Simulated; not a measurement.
# WH, LDA with spin-orbit coupling: a self-consistent calculation at fixed positions

Program: an electronic-structure code (development build), plane waves with its own PAW datasets. The cell is a known structure type with other elements put in, at an estimated volume. It was generated, and needn't be a real material.

## Input

Lengths are in Å, energies in eV and positions fractional. Keys for the starting density, mixing and convergence are left out.

```yaml
crystal:
  lattice:
    - [0.0, 2.27109983, 2.27109983]
    - [2.27109983, 0.0, 2.27109983]
    - [2.27109983, 2.27109983, 0.0]
  atoms:
    - { symbol: W, position: [0.0, 0.0, 0.0], spin: 1, spin_axis: [0.70711, 0.70711, 0.0] }
    - { symbol: H, position: [0.5, 0.5, 0.5] }
kpoints:
  mp_grid: { grid: [7, 7, 7], shift: [0.0, 0.0, 0.0] }
magnetization:
  noncollinear: true
  spin_orbit: true
scf:
  occupations: { method: fermi_dirac }
hamiltonian:
  pseudopotentials: { kind: paw_fr }
  xc: lda
basis:
  ecutwfc: 420
```

## Result

- Free energy: -10167.5896 eV per cell, -5083.7948 eV per atom (its zero depends on the PAW datasets)
- Energy extrapolated to zero smearing: -10167.5595 eV per cell
- Valence electrons: 15
- k-points at the start of the run: 64
- Spin: spinor wavefunctions, with every site's spin moment under 0.01 μB

Electrons near each atom are the smooth valence density's integral over a sphere (radii in Å: W 1.40, H 0.66). The spheres may overlap, only waves up to 11 Å⁻¹ are summed, and the values aren't ionic charges.

| Atom | Electrons |
|---|---|
| W 1 | 12.07 |
| H 2 | 0.57 |

Long-wave Fourier components of the smooth valence density, as the integral over the cell of the density times exp(-iG·r), in electrons:

| h k l | d, Å | Re | Im |
|---|---|---|---|
| 0 0 1 | 2.622 | 5.59 | 0.00 |
| 0 1 0 | 2.622 | 5.59 | 0.00 |
| 1 0 0 | 2.622 | 5.59 | 0.00 |
| 1 1 1 | 2.622 | 5.59 | 0.00 |
| 0 1 1 | 2.271 | 5.30 | 0.00 |
| 1 0 1 | 2.271 | 5.30 | 0.00 |
| 1 1 0 | 2.271 | 5.30 | 0.00 |
| 0 1 -1 | 1.606 | 2.57 | 0.00 |
| 1 0 -1 | 1.606 | 2.57 | 0.00 |
| 1 1 2 | 1.606 | 2.57 | 0.00 |
| 1 2 1 | 1.606 | 2.57 | 0.00 |
| 1 -1 0 | 1.606 | 2.57 | 0.00 |
| 2 1 1 | 1.606 | 2.57 | 0.00 |
| 0 1 2 | 1.369 | 1.14 | 0.00 |

This state isn't known to be the ground state.
